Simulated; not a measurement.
# Ge4Sm2Rh4, PBE: a self-consistent calculation at fixed positions

Program: an electronic-structure code (development build), plane waves with its own PAW datasets. The cell is a known structure type with other elements put in, at an estimated volume. It was generated, and needn't be a real material.

## Input

Lengths are in Å, energies in eV and positions fractional. Keys for the starting density, mixing and convergence are left out.

```yaml
crystal:
  lattice:
    - [4.17994343, 4.17994343, 0.0]
    - [-4.17994343, 4.17994343, 0.0]
    - [2.08997171, 2.08997171, -4.96158287]
  atoms:
    - { symbol: Ge, position: [0.375, 0.0, 0.25] }
    - { symbol: Ge, position: [0.875, 0.5, 0.25] }
    - { symbol: Ge, position: [0.125, 0.5, 0.75] }
    - { symbol: Ge, position: [0.625, 0.0, 0.75] }
    - { symbol: Sm, position: [0.0, 0.0, 0.0], spin: 5.0 }
    - { symbol: Sm, position: [0.5, 0.5, 0.0], spin: 5.0 }
    - { symbol: Rh, position: [0.0, 0.75, 0.5], spin: 1.0 }
    - { symbol: Rh, position: [0.5, 0.25, 0.5], spin: 1.0 }
    - { symbol: Rh, position: [0.0, 0.25, 0.5], spin: 1.0 }
    - { symbol: Rh, position: [0.5, 0.75, 0.5], spin: 1.0 }
kpoints:
  mp_grid: { grid: [4, 3, 4], shift: [0.0, 0.0, 0.5] }
magnetization:
  spin_polarized: true
scf:
  occupations: { method: fermi_dirac, width: 0.0573 }
hamiltonian:
  pseudopotentials: { kind: paw }
  xc: pbe
basis:
  ecutwfc: 420
```

## Result

- Free energy: -59288.5344 eV per cell, -5928.8534 eV per atom (its zero depends on the PAW datasets)
- Energy extrapolated to zero smearing: -59288.4444 eV per cell
- Valence electrons: 156
- k-points at the start of the run: 24 (the crystal's symmetry wasn't imposed)
- Spin: collinear
- Total spin moment of the cell: about 11.5 μB

Electrons near each atom are the smooth valence density's integral over a sphere (radii in Å: Ge 1.40, Sm 1.40, Rh 1.40). The spheres may overlap, only waves up to 11 Å⁻¹ are summed, and the values aren't ionic charges. The spin moments are the program's own, from other spheres that don't overlap.

| Atom | Electrons | Spin moment, μB |
|---|---|---|
| Ge 1 | 13.51 | -0.01 |
| Ge 2 | 13.51 | -0.01 |
| Ge 3 | 13.51 | -0.01 |
| Ge 4 | 13.51 | -0.01 |
| Sm 5 | 13.78 | 5.55 |
| Sm 6 | 13.78 | 5.55 |
| Rh 7 | 16.58 | -0.01 |
| Rh 8 | 16.58 | -0.01 |
| Rh 9 | 16.58 | -0.01 |
| Rh 10 | 16.58 | -0.01 |

Long-wave Fourier components of the smooth valence density, as its integral over the cell times exp(-iG·r), in electrons:

| h k l | d, Å | Re | Im |
|---|---|---|---|
| 0 0 1 | 4.962 | -32.1 | 0.00 |
| 1 1 0 | 3.852 | -9.55 | 0.00 |
| 1 -1 0 | 3.852 | -9.54 | 0.00 |
| 1 1 1 | 3.852 | -9.55 | 0.00 |
| 1 -1 1 | 3.852 | -9.54 | 0.00 |
| 0 2 0 | 2.956 | 13.1 | 0.00 |
| 2 0 1 | 2.956 | 13.1 | 0.00 |
| 1 1 -1 | 2.594 | 39.9 | 0.00 |
| 1 -1 -1 | 2.594 | 39.9 | 0.00 |
| 1 1 2 | 2.594 | 39.9 | 0.00 |
| 1 -1 2 | 2.594 | 39.9 | 0.00 |
| 2 0 0 | 2.539 | 51.0 | 0.00 |
| 0 2 1 | 2.539 | 51.0 | 0.00 |
| 0 2 -1 | 2.539 | 51.0 | 0.00 |

This state isn't known to be the ground state. An open f shell has many self-consistent states, and a run often ends in a higher one.
